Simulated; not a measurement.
# S2Pr2F2, PBE: a self-consistent calculation at fixed positions

Program: an electronic-structure code (development build), plane waves with its own PAW datasets. The cell is strained, with displaced atoms. It was generated, and needn't be a real material.

## Input

Lengths are in Å, energies in eV and positions fractional. Keys for the starting density, mixing and convergence are left out.

```yaml
crystal:
  lattice:
    - [4.015442, 0.03509, 0.022998]
    - [0.03509, 4.073164, -0.049424]
    - [0.040235, -0.086466, 7.047936]
  atoms:
    - { symbol: S, position: [0.229668, 0.256472, 0.642754] }
    - { symbol: S, position: [0.699698, 0.780952, 0.352486] }
    - { symbol: Pr, position: [0.219131, 0.268122, 0.236755] }
    - { symbol: Pr, position: [0.769125, 0.840448, 0.754727] }
    - { symbol: F, position: [0.761571, 0.187877, 0.981713] }
    - { symbol: F, position: [0.299249, 0.77399, 0.00652] }
kpoints:
  mp_grid: { grid: [5, 5, 3], shift: [0.0, 0.0, 0.5] }
magnetization:
  spin_polarized: false
scf:
  occupations: { method: fermi_dirac }
  lower_state_search: "off"
hamiltonian:
  pseudopotentials: { kind: paw }
  xc: pbe
basis:
  ecutwfc: 420
```

## Result

- Free energy: -17300.1176 eV per cell, -2883.3529 eV per atom (its zero depends on the PAW datasets)
- Energy extrapolated to zero smearing: -17299.6222 eV per cell
- Valence electrons: 52
- k-points at the start of the run: 38
- Spin: not polarised

Electrons near each atom are the smooth valence density's integral over a sphere (radii in Å: S 1.32, Pr 1.40, F 0.96). The spheres may overlap, only waves up to 11 Å⁻¹ are summed, and the values aren't ionic charges.

| Atom | Electrons |
|---|---|
| S 1 | 5.41 |
| S 2 | 5.37 |
| Pr 3 | 10.29 |
| Pr 4 | 10.45 |
| F 5 | 6.74 |
| F 6 | 6.69 |

Long-wave Fourier components of the smooth valence density, as its integral over the cell times exp(-iG·r), in electrons:

| h k l | d, Å | Re | Im |
|---|---|---|---|
| 0 0 1 | 7.046 | 8.11 | 0.44 |
| 0 1 0 | 4.072 | 7.27 | -0.81 |
| 1 0 0 | 4.015 | 0.29 | 0.18 |
| 0 1 -1 | 3.564 | 9.20 | -3.93 |
| 0 0 2 | 3.523 | -3.66 | 0.08 |
| 1 0 1 | 3.506 | -9.96 | 0.85 |
| 0 1 1 | 3.489 | -3.35 | 4.18 |
| 1 0 -1 | 3.471 | 8.07 | -0.82 |
| 1 1 0 | 2.884 | -4.43 | 1.69 |
| 1 -1 0 | 2.834 | 4.07 | 8.63 |
| 0 1 -2 | 2.697 | 4.16 | -0.06 |
| 1 1 -1 | 2.678 | 15.3 | -1.80 |
| 1 0 2 | 2.664 | -9.05 | -0.91 |
| 1 1 1 | 2.661 | 7.85 | 1.11 |

This state isn't known to be the ground state.
